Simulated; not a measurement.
# BiBa2Sb2, a composed functional: a self-consistent calculation at fixed positions

Program: an electronic-structure code (development build), plane waves with its own PAW datasets. The cell is a known structure type with other elements put in, at an estimated volume, with no exact symmetry. It was generated, and needn't be a real material.

## Input

Lengths are in Å, energies in eV and positions fractional. Keys for the starting density, mixing and convergence are left out.

```yaml
crystal:
  lattice:
    - [-2.52814185, 3.99275586, 5.14409434]
    - [4.91621631, 0.02631489, -0.08838284]
    - [2.57026487, 3.89653113, -5.04893716]
  atoms:
    - { symbol: Bi, position: [0.994693, 0.019122, 0.005564] }
    - { symbol: Ba, position: [0.702185, 0.23514, 0.275747] }
    - { symbol: Ba, position: [0.285035, 0.809744, 0.715247] }
    - { symbol: Sb, position: [0.67221, 0.484988, 0.723867] }
    - { symbol: Sb, position: [0.292285, 0.505689, 0.284918] }
kpoints:
  mp_grid: { grid: [3, 4, 3], shift: [0.0, 0.0, 0.0] }
magnetization:
  spin_polarized: false
scf:
  occupations: { method: tetrahedron }
  lower_state_search: "off"
hamiltonian:
  pseudopotentials: { kind: paw }
  xc: { exchange: r2scan, correlation: pbesol }
basis:
  ecutwfc: 500
```

## Result

- Free energy: -37396.8974 eV per cell, -7479.3795 eV per atom (its zero depends on the PAW datasets)
- Valence electrons: 65
- k-points at the start of the run: 19
- Spin: not polarised

Electrons near each atom are the smooth valence density's integral over a sphere (radii in Å: Bi 1.40, Ba 1.40, Sb 1.40). The spheres may overlap, only waves up to 11 Å⁻¹ are summed, and the values aren't ionic charges.

| Atom | Electrons |
|---|---|
| Bi 1 | 12.75 |
| Ba 2 | 7.34 |
| Ba 3 | 7.34 |
| Sb 4 | 13.10 |
| Sb 5 | 13.09 |

Long-wave Fourier components of the smooth valence density, as its integral over the cell times exp(-iG·r), in electrons:

| h k l | d, Å | Re | Im |
|---|---|---|---|
| 1 0 0 | 6.291 | -0.73 | -0.80 |
| 0 0 1 | 6.143 | 4.91 | -0.36 |
| 1 0 -1 | 5.049 | 23.8 | 3.99 |
| 1 -1 -1 | 4.482 | -9.70 | -0.10 |
| 0 1 0 | 4.357 | -9.54 | -2.34 |
| 0 1 1 | 4.192 | 5.48 | -0.39 |
| 1 -1 0 | 4.149 | 6.77 | 0.24 |
| 1 0 1 | 3.944 | 1.89 | -0.88 |
| 2 -1 -1 | 3.276 | 24.2 | 5.22 |
| 1 -1 -2 | 3.254 | 16.8 | 2.95 |
| 1 1 0 | 3.197 | 22.9 | -0.25 |
| 2 0 0 | 3.145 | -11.3 | -2.96 |
| 0 1 -1 | 3.139 | 17.1 | -1.68 |
| 2 0 -1 | 3.123 | 3.40 | -1.31 |

This state isn't known to be the ground state.
